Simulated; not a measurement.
# WPt7, PBE with spin-orbit coupling: a self-consistent calculation at fixed positions

Program: an electronic-structure code (development build), plane waves with its own PAW datasets. The cell is a known structure type with other elements put in, at an estimated volume. It was generated, and needn't be a real material.

## Input

Lengths are in Å, energies in eV and positions fractional. Keys for the starting density, mixing and convergence are left out.

```yaml
crystal:
  lattice:
    - [0.0, 3.87159534, 3.87159534]
    - [3.87159534, 0.0, 3.87159534]
    - [3.87159534, 3.87159534, 0.0]
  atoms:
    - { symbol: W, position: [0.5, 0.5, 0.5], spin: 1, spin_axis: [0.70711, 0.70711, 0.0] }
    - { symbol: Pt, position: [0.0, 0.0, 0.0] }
    - { symbol: Pt, position: [0.5, 0.0, 0.0] }
    - { symbol: Pt, position: [0.5, 0.0, 0.5] }
    - { symbol: Pt, position: [0.0, 0.5, 0.5] }
    - { symbol: Pt, position: [0.0, 0.5, 0.0] }
    - { symbol: Pt, position: [0.5, 0.5, 0.0] }
    - { symbol: Pt, position: [0.0, 0.0, 0.5] }
kpoints:
  mp_grid: { grid: [4, 4, 4], shift: [0.0, 0.0, 0.0] }
magnetization:
  noncollinear: true
  spin_orbit: true
scf:
  occupations: { method: fermi_dirac }
hamiltonian:
  pseudopotentials: { kind: paw_fr }
  xc: pbe
basis:
  ecutwfc: 420
```

## Result

- Free energy: -98313.1676 eV per cell, -12289.1460 eV per atom (its zero depends on the PAW datasets)
- Energy extrapolated to zero smearing: -98313.0409 eV per cell
- Valence electrons: 140
- k-points at the start of the run: 18
- Spin: spinor wavefunctions, with every site's spin moment under 0.01 μB

Electrons near each atom are the smooth valence density's integral over a sphere (radii in Å: W 1.40, Pt 1.40). The spheres may overlap, only waves up to 11 Å⁻¹ are summed, and the values aren't ionic charges.

| Atom | Electrons |
|---|---|
| W 1 | 12.53 |
| Pt 2 | 17.22 |
| Pt 3 | 17.26 |
| Pt 4 | 17.26 |
| Pt 5 | 17.26 |
| Pt 6 | 17.26 |
| Pt 7 | 17.26 |
| Pt 8 | 17.26 |

Long-wave Fourier components of the smooth valence density, as its integral over the cell times exp(-iG·r), in electrons:

| h k l | d, Å | Re | Im |
|---|---|---|---|
| 0 1 0 | 4.471 | 3.99 | 0.00 |
| 1 0 0 | 4.471 | 3.99 | 0.00 |
| 1 1 1 | 4.471 | 3.99 | 0.00 |
| 0 0 1 | 4.471 | 3.99 | 0.00 |
| 1 1 0 | 3.872 | -3.85 | 0.00 |
| 0 1 1 | 3.872 | -3.85 | 0.00 |
| 1 0 1 | 3.872 | -3.85 | 0.00 |
| 1 -1 0 | 2.738 | -3.36 | 0.00 |
| 1 2 1 | 2.738 | -3.36 | 0.00 |
| 2 1 1 | 2.738 | -3.36 | 0.00 |
| 0 1 -1 | 2.738 | -3.36 | 0.00 |
| 1 0 -1 | 2.738 | -3.36 | 0.00 |
| 1 1 2 | 2.738 | -3.36 | 0.00 |
| 0 2 1 | 2.335 | 2.99 | 0.00 |

This state isn't known to be the ground state.
